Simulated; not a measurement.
# Cs2Cd2Cl6, PBE: a self-consistent calculation at fixed positions

Program: an electronic-structure code (development build), plane waves with its own PAW datasets. The cell is a known structure type with other elements put in, then strained and with its atoms displaced. It was generated, and needn't be a real material.

## Input

Lengths are in Å, energies in eV and positions fractional. Keys for the starting density, mixing and convergence are left out.

```yaml
crystal:
  lattice:
    - [3.729403, 6.420229, 0.024841]
    - [-3.663632, 6.382256, 0.022089]
    - [0.002401, 0.023637, 7.020792]
  atoms:
    - { symbol: Cs, position: [0.352951, 0.356485, 0.638053] }
    - { symbol: Cs, position: [0.639918, 0.718512, 0.113989] }
    - { symbol: Cd, position: [0.022638, 0.990161, 0.356687] }
    - { symbol: Cd, position: [0.007506, 0.972477, 0.915596] }
    - { symbol: Cl, position: [0.341665, 0.778077, 0.584528] }
    - { symbol: Cl, position: [0.169991, 0.160951, 0.113409] }
    - { symbol: Cl, position: [0.783747, 0.399731, 0.616802] }
    - { symbol: Cl, position: [0.654331, 0.200065, 0.07243] }
    - { symbol: Cl, position: [0.83373, 0.842814, 0.641122] }
    - { symbol: Cl, position: [0.136022, 0.667113, 0.107333] }
kpoints:
  mp_grid: { grid: [3, 3, 3], shift: [0.0, 0.0, 0.5] }
magnetization:
  spin_polarized: false
scf:
  occupations: { method: fermi_dirac }
  lower_state_search: "off"
hamiltonian:
  pseudopotentials: { kind: paw }
  xc: pbe
basis:
  ecutwfc: 420
```

## Result

- Free energy: -34340.7420 eV per cell, -3434.0742 eV per atom (its zero depends on the PAW datasets)
- Energy extrapolated to zero smearing: -34340.7420 eV per cell
- Valence electrons: 100
- k-points at the start of the run: 14
- Spin: not polarised

Electrons near each atom are the smooth valence density's integral over a sphere (radii in Å: Cs 1.40, Cd 1.40, Cl 1.28). The spheres may overlap, only waves up to 11 Å⁻¹ are summed, and the values aren't ionic charges.

| Atom | Electrons |
|---|---|
| Cs 1 | 6.69 |
| Cs 2 | 6.68 |
| Cd 3 | 18.45 |
| Cd 4 | 18.62 |
| Cl 5 | 6.18 |
| Cl 6 | 6.18 |
| Cl 7 | 6.14 |
| Cl 8 | 6.19 |
| Cl 9 | 6.15 |
| Cl 10 | 6.24 |

Long-wave Fourier components of the smooth valence density, as its integral over the cell times exp(-iG·r), in electrons:

| h k l | d, Å | Re | Im |
|---|---|---|---|
| 0 0 1 | 7.021 | 6.25 | -2.68 |
| 1 0 0 | 6.431 | 31.8 | -2.17 |
| 1 1 0 | 6.401 | 36.7 | 3.03 |
| 0 1 0 | 6.374 | 31.5 | 7.25 |
| 1 0 1 | 4.752 | 1.67 | -4.70 |
| 1 1 1 | 4.747 | -4.58 | 1.37 |
| 1 0 -1 | 4.732 | 9.40 | 7.00 |
| 0 1 1 | 4.726 | 7.29 | -8.49 |
| 1 1 -1 | 4.714 | 6.64 | 6.69 |
| 0 1 -1 | 4.712 | 7.52 | 6.93 |
| 2 1 0 | 3.712 | 28.6 | -1.67 |
| 1 -1 0 | 3.696 | 29.9 | -7.75 |
| 1 2 0 | 3.679 | 27.5 | 3.46 |
| 0 0 2 | 3.510 | 9.64 | -4.88 |

This state isn't known to be the ground state.
